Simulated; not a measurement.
# Rh12La, r2SCAN: a self-consistent calculation at fixed positions

Program: an electronic-structure code (development build), plane waves with its own PAW datasets. The system is an isolated atom, molecule or cluster in a periodic box.

## Input

Lengths are in Å, energies in eV and positions fractional. Keys for the starting density, mixing and convergence are left out.

```yaml
crystal:
  lattice:
    - [13.971962, 0.0, 0.0]
    - [0.0, 13.971962, 0.0]
    - [0.0, 0.0, 13.971962]
  atoms:
    - { symbol: Rh, position: [0.705172067, 0.431609311, 0.431609311] }
    - { symbol: Rh, position: [0.568390689, 0.294827933, 0.431609311] }
    - { symbol: Rh, position: [0.568390689, 0.431609311, 0.294827933] }
    - { symbol: Rh, position: [0.431609311, 0.705172067, 0.431609311] }
    - { symbol: Rh, position: [0.431609311, 0.568390689, 0.294827933] }
    - { symbol: Rh, position: [0.294827933, 0.568390689, 0.431609311] }
    - { symbol: Rh, position: [0.431609311, 0.431609311, 0.705172067] }
    - { symbol: Rh, position: [0.431609311, 0.294827933, 0.568390689] }
    - { symbol: Rh, position: [0.294827933, 0.431609311, 0.568390689] }
    - { symbol: La, position: [0.5, 0.5, 0.5] }
    - { symbol: Rh, position: [0.705172067, 0.568390689, 0.568390689] }
    - { symbol: Rh, position: [0.568390689, 0.568390689, 0.705172067] }
    - { symbol: Rh, position: [0.568390689, 0.705172067, 0.568390689] }
kpoints:
  mp_grid: { grid: [1, 1, 1], shift: [0.0, 0.0, 0.0] }
magnetization:
  spin_polarized: false
scf:
  occupations: { method: gaussian, width: 0.0572 }
  lower_state_search: "off"
hamiltonian:
  pseudopotentials: { kind: paw }
  xc: r2scan
total_charge: 1
basis:
  ecutwfc: 500
```

## Result

- Free energy: -83211.4806 eV per cell, -6400.8831 eV per atom (its zero depends on the PAW datasets)
- Energy extrapolated to zero smearing: -83211.4332 eV per cell
- Valence electrons: 214
- k-points at the start of the run: 1
- Spin: not polarised

Electrons near each atom are the smooth valence density's integral over a sphere (radii in Å: Rh 1.40, La 1.40). The spheres may overlap, only waves up to 11 Å⁻¹ are summed, and the values aren't ionic charges.

| Atom | Electrons |
|---|---|
| Rh 1 | 15.90 |
| Rh 2 | 15.90 |
| Rh 3 | 15.90 |
| Rh 4 | 15.90 |
| Rh 5 | 15.90 |
| Rh 6 | 15.90 |
| Rh 7 | 15.90 |
| Rh 8 | 15.90 |
| Rh 9 | 15.90 |
| La 10 | 8.14 |
| Rh 11 | 15.90 |
| Rh 12 | 15.90 |
| Rh 13 | 15.90 |

Long-wave Fourier components of the smooth valence density, as its integral over the cell times exp(-iG·r), in electrons:

| h k l | d, Å | Re | Im |
|---|---|---|---|
| 0 0 1 | 13.972 | -149 | 0.00 |
| 0 1 0 | 13.972 | -149 | 0.00 |
| 1 0 0 | 13.972 | -149 | 0.00 |
| 0 1 1 | 9.880 | 96.3 | 0.00 |
| 0 1 -1 | 9.880 | 96.3 | 0.00 |
| 1 0 1 | 9.880 | 96.3 | 0.00 |
| 1 0 -1 | 9.880 | 96.3 | 0.00 |
| 1 1 0 | 9.880 | 96.3 | 0.00 |
| 1 -1 0 | 9.880 | 96.3 | 0.00 |
| 1 1 1 | 8.067 | -53.5 | -31.4 |
| 1 1 -1 | 8.067 | -53.5 | 31.4 |
| 1 -1 1 | 8.067 | -53.5 | 31.4 |
| 1 -1 -1 | 8.067 | -53.5 | -31.4 |
| 0 0 2 | 6.986 | 37.3 | 0.00 |

This state isn't known to be the ground state.
